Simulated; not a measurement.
# Tm2Cd4, PBE +U: a self-consistent calculation at fixed positions

Program: an electronic-structure code (development build), plane waves with its own PAW datasets. The cell matches entry 1524584 of the Crystallography Open Database, at 1.024 times its volume per atom.

## Input

Lengths are in Å, energies in eV and positions fractional. Keys for the starting density, mixing and convergence are left out.

```yaml
crystal:
  lattice:
    - [9.83673305, 0.0, 0.0]
    - [-2.45918326, 4.25942635, 0.0]
    - [0.0, 0.0, 3.43983298]
  atoms:
    - { symbol: Tm, position: [0.0, 0.0, 0.0] }
    - { symbol: Tm, position: [0.5, 0.0, 0.0] }
    - { symbol: Cd, position: [0.16665, 0.6667, 0.42] }
    - { symbol: Cd, position: [0.66665, 0.6667, 0.42] }
    - { symbol: Cd, position: [0.33335, 0.3333, 0.58] }
    - { symbol: Cd, position: [0.83335, 0.3333, 0.58] }
kpoints:
  mp_grid: { grid: [2, 4, 5], shift: [0.5, 0.0, 0.0] }
magnetization:
  spin_polarized: true
scf:
  occupations: { method: fermi_dirac }
hamiltonian:
  pseudopotentials: { kind: paw }
  xc: pbe
  hubbard:
    projectors: all-electron-ortho-atomic
    sites: [{ species: Tm, l: f, u_eff: 6.89 }]
basis:
  ecutwfc: 420
```

## Result

- Free energy: -58841.5676 eV per cell, -9806.9279 eV per atom (its zero depends on the PAW datasets)
- Energy extrapolated to zero smearing: -58841.5054 eV per cell
- Valence electrons: 126
- k-points at the start of the run: 20
- Spin: collinear
- Total spin moment of the cell: about 2.1 μB

Electrons near each atom are the smooth valence density's integral over a sphere (radii in Å: Tm 1.40, Cd 1.40). The spheres may overlap, only waves up to 11 Å⁻¹ are summed, and the values aren't ionic charges. The spin moments are the program's own, from other spheres that don't overlap.

| Atom | Electrons | Spin moment, μB |
|---|---|---|
| Tm 1 | 20.97 | 1.02 |
| Tm 2 | 20.97 | 1.02 |
| Cd 3 | 18.83 | 0.00 |
| Cd 4 | 18.83 | 0.00 |
| Cd 5 | 18.83 | 0.00 |
| Cd 6 | 18.83 | 0.00 |

Long-wave Fourier components of the smooth valence density, as its integral over the cell times exp(-iG·r), in electrons:

| h k l | d, Å | Re | Im |
|---|---|---|---|
| 2 0 0 | 4.259 | 4.84 | 0.00 |
| 2 -1 0 | 4.259 | 4.79 | 0.00 |
| 0 1 0 | 4.259 | 4.82 | 0.00 |
| 0 0 1 | 3.440 | -17.3 | 0.00 |
| 2 0 1 | 2.676 | 30.7 | 0.00 |
| 2 0 -1 | 2.676 | 71.9 | 0.00 |
| 2 -1 1 | 2.676 | 71.9 | 0.00 |
| 2 -1 -1 | 2.676 | 30.7 | 0.00 |
| 0 1 1 | 2.676 | 71.9 | 0.00 |
| 0 1 -1 | 2.676 | 30.7 | 0.00 |
| 4 -1 0 | 2.459 | 73.8 | 0.00 |
| 2 1 0 | 2.459 | 73.8 | 0.00 |
| 2 -2 0 | 2.459 | 73.7 | 0.00 |
| 4 0 0 | 2.130 | 5.21 | 0.00 |

This state isn't known to be the ground state. An open f shell has many self-consistent states, and a run often ends in a higher one.
